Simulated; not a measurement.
# PbSb2F12, a composed functional: a self-consistent calculation at fixed positions

Program: an electronic-structure code (development build), plane waves with its own PAW datasets. The cell is a known structure type with other elements put in, at an estimated volume. It was generated, and needn't be a real material.

## Input

Lengths are in Å, energies in eV and positions fractional. Keys for the starting density, mixing and convergence are left out.

```yaml
crystal:
  lattice:
    - [5.371126, 0.0, 0.0]
    - [2.349713, 5.106292, 0.0]
    - [0.154379, 2.369711, 8.708257]
  atoms:
    - { symbol: Pb, position: [0.5, 0.5, 0.5] }
    - { symbol: Sb, position: [0.73221, 0.01298, 0.234] }
    - { symbol: Sb, position: [0.26779, 0.98702, 0.766] }
    - { symbol: F, position: [0.3479, 0.2279, 0.2258] }
    - { symbol: F, position: [0.6521, 0.7721, 0.7742] }
    - { symbol: F, position: [0.7739, 0.2253, 0.3719] }
    - { symbol: F, position: [0.2261, 0.7747, 0.6281] }
    - { symbol: F, position: [0.6906, 0.773, 0.1338] }
    - { symbol: F, position: [0.3094, 0.227, 0.8662] }
    - { symbol: F, position: [0.7935, 0.2401, 0.0606] }
    - { symbol: F, position: [0.2065, 0.7599, 0.9394] }
    - { symbol: F, position: [0.6922, 0.7728, 0.431] }
    - { symbol: F, position: [0.3078, 0.2272, 0.569] }
    - { symbol: F, position: [0.1209, 0.792, 0.2899] }
    - { symbol: F, position: [0.8791, 0.208, 0.7101] }
kpoints:
  mp_grid: { grid: [4, 4, 2], shift: [0.0, 0.5, 0.0] }
magnetization:
  spin_polarized: false
scf:
  occupations: { method: methfessel_paxton, width: 0.0114 }
  lower_state_search: "off"
hamiltonian:
  pseudopotentials: { kind: paw }
  xc: { exchange: r2scan, correlation: pbesol }
basis:
  ecutwfc: 500
```

## Result

- Free energy: -34689.7354 eV per cell, -2312.6490 eV per atom (its zero depends on the PAW datasets)
- Energy extrapolated to zero smearing: -34689.7354 eV per cell
- Valence electrons: 128
- k-points at the start of the run: 16
- Spin: not polarised

Electrons near each atom are the smooth valence density's integral over a sphere (radii in Å: Pb 1.40, Sb 1.40, F 0.96). The spheres may overlap, only waves up to 11 Å⁻¹ are summed, and the values aren't ionic charges.

| Atom | Electrons |
|---|---|
| Pb 1 | 12.00 |
| Sb 2 | 13.93 |
| Sb 3 | 13.93 |
| F 4 | 6.76 |
| F 5 | 6.76 |
| F 6 | 6.79 |
| F 7 | 6.79 |
| F 8 | 6.76 |
| F 9 | 6.76 |
| F 10 | 6.75 |
| F 11 | 6.75 |
| F 12 | 6.80 |
| F 13 | 6.80 |
| F 14 | 6.78 |
| F 15 | 6.78 |

Long-wave Fourier components of the smooth valence density, as its integral over the cell times exp(-iG·r), in electrons:

| h k l | d, Å | Re | Im |
|---|---|---|---|
| 0 0 1 | 8.708 | -11.1 | 0.00 |
| 0 1 0 | 4.927 | 23.9 | 0.00 |
| 0 1 1 | 4.871 | 9.47 | 0.00 |
| 1 0 0 | 4.856 | -14.9 | 0.00 |
| 1 1 0 | 4.569 | 9.25 | 0.00 |
| 1 0 -1 | 4.428 | -20.9 | 0.00 |
| 0 0 2 | 4.354 | -18.9 | 0.00 |
| 1 1 1 | 4.325 | 20.6 | 0.00 |
| 1 0 1 | 4.076 | 37.8 | 0.00 |
| 0 1 -1 | 3.874 | 11.0 | 0.00 |
| 1 1 -1 | 3.814 | -35.4 | 0.00 |
| 0 1 2 | 3.794 | -34.7 | 0.00 |
| 1 1 2 | 3.423 | 11.8 | 0.00 |
| 1 0 -2 | 3.411 | -10.7 | 0.00 |

This state isn't known to be the ground state.
